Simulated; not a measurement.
# Li8Si4Ba4, r2SCAN: a self-consistent calculation at fixed positions

Program: an electronic-structure code (development build), plane waves with its own PAW datasets. The cell is a slab in vacuum. It was generated, and needn't be a real material.

## Input

Lengths are in Å, energies in eV and positions fractional. Keys for the starting density, mixing and convergence are left out.

```yaml
crystal:
  lattice:
    - [4.602531, 0.0, 0.0]
    - [0.049484, 6.559617, 0.0]
    - [0.0, 0.0, 19.729564]
  atoms:
    - { symbol: Li, position: [0.987105, 0.259528, 0.035345] }
    - { symbol: Li, position: [0.019347, 0.242944, 0.335788] }
    - { symbol: Li, position: [0.014772, 0.750516, 0.028571] }
    - { symbol: Li, position: [0.014906, 0.746765, 0.338816] }
    - { symbol: Li, position: [0.511793, 0.271416, 0.271964] }
    - { symbol: Li, position: [0.542575, 0.25935, 0.579617] }
    - { symbol: Li, position: [0.518186, 0.757277, 0.276643] }
    - { symbol: Li, position: [0.53696, 0.755199, 0.578445] }
    - { symbol: Si, position: [0.991174, 0.50451, 0.247762] }
    - { symbol: Si, position: [0.025244, 0.511877, 0.550007] }
    - { symbol: Si, position: [0.49887, 0.999832, 0.064146] }
    - { symbol: Si, position: [0.522129, 0.995182, 0.367529] }
    - { symbol: Ba, position: [0.013855, 0.996371, 0.180377] }
    - { symbol: Ba, position: [0.013359, 0.012563, 0.488099] }
    - { symbol: Ba, position: [0.489474, 0.490728, 0.120919] }
    - { symbol: Ba, position: [0.507725, 0.50102, 0.426138] }
kpoints:
  mp_grid: { grid: [4, 3, 1], shift: [0.0, 0.5, 0.0] }
magnetization:
  spin_polarized: false
scf:
  occupations: { method: fermi_dirac, width: 0.0583 }
  lower_state_search: "off"
hamiltonian:
  pseudopotentials: { kind: paw }
  xc: r2scan
basis:
  ecutwfc: 500
```

## Result

- Free energy: -28055.3905 eV per cell, -1753.4619 eV per atom (its zero depends on the PAW datasets)
- Energy extrapolated to zero smearing: -28055.3353 eV per cell
- Valence electrons: 80
- k-points at the start of the run: 7
- Spin: not polarised

Electrons near each atom are the smooth valence density's integral over a sphere (radii in Å: Li 1.40, Si 1.40, Ba 1.40). The spheres may overlap, only waves up to 11 Å⁻¹ are summed, and the values aren't ionic charges.

| Atom | Electrons |
|---|---|
| Li 1 | 2.47 |
| Li 2 | 2.77 |
| Li 3 | 2.45 |
| Li 4 | 2.80 |
| Li 5 | 2.73 |
| Li 6 | 2.45 |
| Li 7 | 2.80 |
| Li 8 | 2.46 |
| Si 9 | 3.19 |
| Si 10 | 3.01 |
| Si 11 | 3.03 |
| Si 12 | 3.18 |
| Ba 13 | 7.40 |
| Ba 14 | 7.40 |
| Ba 15 | 7.40 |
| Ba 16 | 7.39 |

Long-wave Fourier components of the smooth valence density, as the integral over the cell of the density times exp(-iG·r), in electrons:

| h k l | d, Å | Re | Im |
|---|---|---|---|
| 0 0 1 | 19.730 | -13.3 | -36.9 |
| 0 0 2 | 9.865 | 10.5 | -8.61 |
| 0 0 3 | 6.577 | -8.29 | -5.80 |
| 0 1 0 | 6.560 | -0.40 | -0.34 |
| 0 1 1 | 6.225 | 0.80 | -0.30 |
| 0 1 -1 | 6.225 | 1.14 | 0.06 |
| 0 1 2 | 5.462 | -0.17 | -0.34 |
| 0 1 -2 | 5.462 | 0.94 | -0.32 |
| 0 0 4 | 4.932 | 0.08 | -6.35 |
| 0 1 3 | 4.644 | -2.74 | 2.61 |
| 0 1 -3 | 4.644 | -1.62 | -1.00 |
| 1 0 0 | 4.602 | 0.12 | -0.04 |
| 1 0 1 | 4.482 | 0.40 | -1.16 |
| 1 0 -1 | 4.482 | 1.58 | -0.64 |

This state isn't known to be the ground state.
